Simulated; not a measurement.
# Ca6As4, PBE0: a self-consistent calculation at fixed positions

Program: an electronic-structure code (development build), plane waves with its own PAW datasets. The cell is a known structure type with other elements put in, then strained and with its atoms displaced. It was generated, and needn't be a real material.

## Input

Lengths are in Å, energies in eV and positions fractional. Keys for the starting density, mixing and convergence are left out.

```yaml
crystal:
  lattice:
    - [4.137375, -0.224406, 0.026684]
    - [-2.26303, 3.598594, -0.091938]
    - [0.114025, -0.387812, 18.091281]
  atoms:
    - { symbol: Ca, position: [0.38907, 0.714084, 0.170173] }
    - { symbol: Ca, position: [0.627069, 0.298039, 0.660697] }
    - { symbol: Ca, position: [0.359992, 0.652932, 0.323674] }
    - { symbol: Ca, position: [0.720418, 0.364902, 0.828997] }
    - { symbol: As, position: [0.453171, 0.718046, 0.608039] }
    - { symbol: As, position: [0.614604, 0.324198, 0.107652] }
    - { symbol: As, position: [0.437434, 0.714053, 0.875576] }
    - { symbol: As, position: [0.583414, 0.346728, 0.393708] }
    - { symbol: Ca, position: [0.930569, 0.909135, 0.993432] }
    - { symbol: Ca, position: [0.951821, 0.964749, 0.501048] }
kpoints:
  mp_grid: { grid: [3, 3, 1], shift: [0, 0, 0] }
magnetization:
  spin_polarized: false
scf:
  occupations: { method: fermi_dirac }
hamiltonian:
  pseudopotentials: { kind: paw }
  xc: pbe0
basis:
  ecutwfc: 420
```

## Result

The hybrid ran on the mesh above. Its free energy and density were then corrected to a 5×5×1 mesh, by adding the change that a PBE run showed between the two meshes.

- Free energy: -30339.9201 eV per cell, -3033.9920 eV per atom (its zero depends on the PAW datasets)
- Valence electrons: 120
- k-points at the start of the run: 5
- Spin: not polarised

Electrons near each atom are the smooth valence density's integral over a sphere (radii in Å: Ca 1.40, As 1.40). The spheres may overlap, only waves up to 11 Å⁻¹ are summed, and the values aren't ionic charges.

| Atom | Electrons |
|---|---|
| Ca 1 | 8.72 |
| Ca 2 | 8.84 |
| Ca 3 | 8.69 |
| Ca 4 | 8.83 |
| As 5 | 14.49 |
| As 6 | 14.32 |
| As 7 | 14.45 |
| As 8 | 14.32 |
| Ca 9 | 8.40 |
| Ca 10 | 8.50 |

Long-wave Fourier components of the smooth valence density, as its integral over the cell times exp(-iG·r), in electrons:

| h k l | d, Å | Re | Im |
|---|---|---|---|
| 0 0 1 | 18.077 | -1.33 | 1.32 |
| 0 0 2 | 9.039 | 8.66 | -0.05 |
| 0 0 3 | 6.026 | -3.98 | 0.76 |
| 0 0 4 | 4.519 | -45.6 | -5.08 |
| 1 -1 0 | 3.724 | -3.76 | 1.08 |
| 1 -1 1 | 3.671 | -14.0 | -3.83 |
| 1 -1 -1 | 3.625 | 5.00 | 1.12 |
| 0 0 5 | 3.615 | 3.67 | -5.93 |
| 1 -1 2 | 3.482 | 17.1 | -0.53 |
| 0 1 0 | 3.468 | -15.7 | 8.10 |
| 0 1 -1 | 3.434 | 7.69 | -1.21 |
| 1 -1 -2 | 3.406 | 18.3 | -7.99 |
| 1 0 0 | 3.383 | -41.2 | 11.5 |
| 0 1 1 | 3.380 | -7.39 | 5.56 |

This state isn't known to be the ground state.
